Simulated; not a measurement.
# Dy2Sb4Ag2, PBE: a self-consistent calculation at fixed positions

Program: an electronic-structure code (development build), plane waves with its own PAW datasets. The cell is strained, with displaced atoms. It was generated, and needn't be a real material.

## Input

Lengths are in Å, energies in eV and positions fractional. Keys for the starting density, mixing and convergence are left out.

```yaml
crystal:
  lattice:
    - [4.182528, -0.00359, -0.000923]
    - [-0.00359, 4.186881, 0.003779]
    - [-0.002261, 0.009261, 10.286917]
  atoms:
    - { symbol: Dy, position: [0.233705, 0.279567, 0.251905] }
    - { symbol: Dy, position: [0.724093, 0.74511, 0.735699] }
    - { symbol: Sb, position: [0.230426, 0.242148, 0.81545] }
    - { symbol: Sb, position: [0.756181, 0.75254, 0.180521] }
    - { symbol: Ag, position: [0.756954, 0.23371, 0.002945] }
    - { symbol: Ag, position: [0.227371, 0.73824, 0.994642] }
    - { symbol: Sb, position: [0.751821, 0.237726, 0.504373] }
    - { symbol: Sb, position: [0.237274, 0.729823, 0.493778] }
kpoints:
  mp_grid: { grid: [4, 4, 2], shift: [0.5, 0.5, 0.5] }
magnetization:
  spin_polarized: false
scf:
  occupations: { method: fermi_dirac }
  lower_state_search: "off"
hamiltonian:
  pseudopotentials: { kind: paw }
  xc: pbe
basis:
  ecutwfc: 420
```

## Result

- Free energy: -62327.0050 eV per cell, -7790.8756 eV per atom (its zero depends on the PAW datasets)
- Energy extrapolated to zero smearing: -62326.2551 eV per cell
- Valence electrons: 138
- k-points at the start of the run: 16
- Spin: not polarised

Electrons near each atom are the smooth valence density's integral over a sphere (radii in Å: Dy 1.40, Sb 1.40, Ag 1.40). The spheres may overlap, only waves up to 11 Å⁻¹ are summed, and the values aren't ionic charges.

| Atom | Electrons |
|---|---|
| Dy 1 | 17.99 |
| Dy 2 | 17.98 |
| Sb 3 | 13.30 |
| Sb 4 | 13.32 |
| Ag 5 | 18.21 |
| Ag 6 | 18.21 |
| Sb 7 | 13.19 |
| Sb 8 | 13.19 |

Long-wave Fourier components of the smooth valence density, as its integral over the cell times exp(-iG·r), in electrons:

| h k l | d, Å | Re | Im |
|---|---|---|---|
| 0 0 1 | 10.287 | 17.9 | 0.18 |
| 0 0 2 | 5.144 | 7.66 | -2.22 |
| 0 1 0 | 4.187 | -2.72 | 0.26 |
| 1 0 0 | 4.183 | 4.72 | 0.13 |
| 0 1 1 | 3.880 | -8.53 | 1.83 |
| 0 1 -1 | 3.876 | 11.1 | -3.47 |
| 1 0 -1 | 3.875 | 12.4 | 2.30 |
| 1 0 1 | 3.874 | -7.12 | -3.82 |
| 0 0 3 | 3.429 | -6.67 | 0.06 |
| 0 1 2 | 3.250 | 16.7 | 0.28 |
| 1 0 -2 | 3.246 | -16.4 | -0.33 |
| 1 0 2 | 3.244 | 22.5 | 1.97 |
| 0 1 -2 | 3.244 | -11.9 | 0.31 |
| 1 -1 0 | 2.962 | -0.50 | 7.84 |

This state isn't known to be the ground state.
